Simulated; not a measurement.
# Br2Mo6Se6, PBE: a self-consistent calculation at fixed positions

Program: an electronic-structure code (development build), plane waves with its own PAW datasets. The cell is a known structure type with other elements put in, then strained and with its atoms displaced. It was generated, and needn't be a real material.

## Input

Lengths are in Å, energies in eV and positions fractional. Keys for the starting density, mixing and convergence are left out.

```yaml
crystal:
  lattice:
    - [6.692294, 0.17338, 0.049526]
    - [-0.34406, 6.690714, 0.050126]
    - [-0.482187, -0.520811, 6.827703]
  atoms:
    - { symbol: Br, position: [0.184306, 0.187225, 0.184914] }
    - { symbol: Br, position: [0.83182, 0.812578, 0.811792] }
    - { symbol: Mo, position: [0.212121, 0.407868, 0.534388] }
    - { symbol: Mo, position: [0.546554, 0.203194, 0.404136] }
    - { symbol: Mo, position: [0.400056, 0.551078, 0.239895] }
    - { symbol: Mo, position: [0.781238, 0.588152, 0.45929] }
    - { symbol: Mo, position: [0.460096, 0.769824, 0.603076] }
    - { symbol: Mo, position: [0.581554, 0.447389, 0.779785] }
    - { symbol: Se, position: [0.377018, 0.131182, 0.716636] }
    - { symbol: Se, position: [0.716381, 0.383433, 0.14153] }
    - { symbol: Se, position: [0.119287, 0.721554, 0.372867] }
    - { symbol: Se, position: [0.629839, 0.847543, 0.277324] }
    - { symbol: Se, position: [0.269128, 0.623222, 0.880344] }
    - { symbol: Se, position: [0.880238, 0.288523, 0.621941] }
kpoints:
  mp_grid: { grid: [3, 3, 3], shift: [0.0, 0.0, 0.0] }
magnetization:
  spin_polarized: false
scf:
  occupations: { method: fermi_dirac }
  lower_state_search: "off"
hamiltonian:
  pseudopotentials: { kind: paw }
  xc: pbe
basis:
  ecutwfc: 420
```

## Result

- Free energy: -68123.1157 eV per cell, -4865.9368 eV per atom (its zero depends on the PAW datasets)
- Energy extrapolated to zero smearing: -68123.0005 eV per cell
- Valence electrons: 194
- k-points at the start of the run: 14
- Spin: not polarised

Electrons near each atom are the smooth valence density's integral over a sphere (radii in Å: Br 1.40, Mo 1.40, Se 1.40). The spheres may overlap, only waves up to 11 Å⁻¹ are summed, and the values aren't ionic charges.

| Atom | Electrons |
|---|---|
| Br 1 | 6.08 |
| Br 2 | 6.05 |
| Mo 3 | 12.83 |
| Mo 4 | 12.71 |
| Mo 5 | 12.90 |
| Mo 6 | 12.94 |
| Mo 7 | 12.75 |
| Mo 8 | 12.76 |
| Se 9 | 15.27 |
| Se 10 | 15.26 |
| Se 11 | 15.30 |
| Se 12 | 15.33 |
| Se 13 | 15.17 |
| Se 14 | 15.32 |

Long-wave Fourier components of the smooth valence density, as its integral over the cell times exp(-iG·r), in electrons:

| h k l | d, Å | Re | Im |
|---|---|---|---|
| 0 0 1 | 6.835 | -42.6 | -1.97 |
| 0 1 0 | 6.683 | -43.4 | 1.93 |
| 1 0 0 | 6.678 | -37.6 | -0.60 |
| 0 1 -1 | 4.946 | -14.1 | -0.36 |
| 1 0 -1 | 4.944 | -15.5 | -1.44 |
| 1 -1 0 | 4.795 | -13.2 | -0.63 |
| 1 1 0 | 4.655 | 9.29 | 0.12 |
| 0 1 1 | 4.627 | 15.1 | 2.88 |
| 1 0 1 | 4.625 | 12.5 | -1.44 |
| 1 1 -1 | 4.025 | 13.1 | 2.32 |
| 1 -1 -1 | 3.926 | 9.69 | 0.77 |
| 1 -1 1 | 3.925 | 10.1 | -1.60 |
| 1 1 1 | 3.691 | 29.0 | 1.17 |
| 0 0 2 | 3.417 | -23.8 | 1.80 |

This state isn't known to be the ground state.
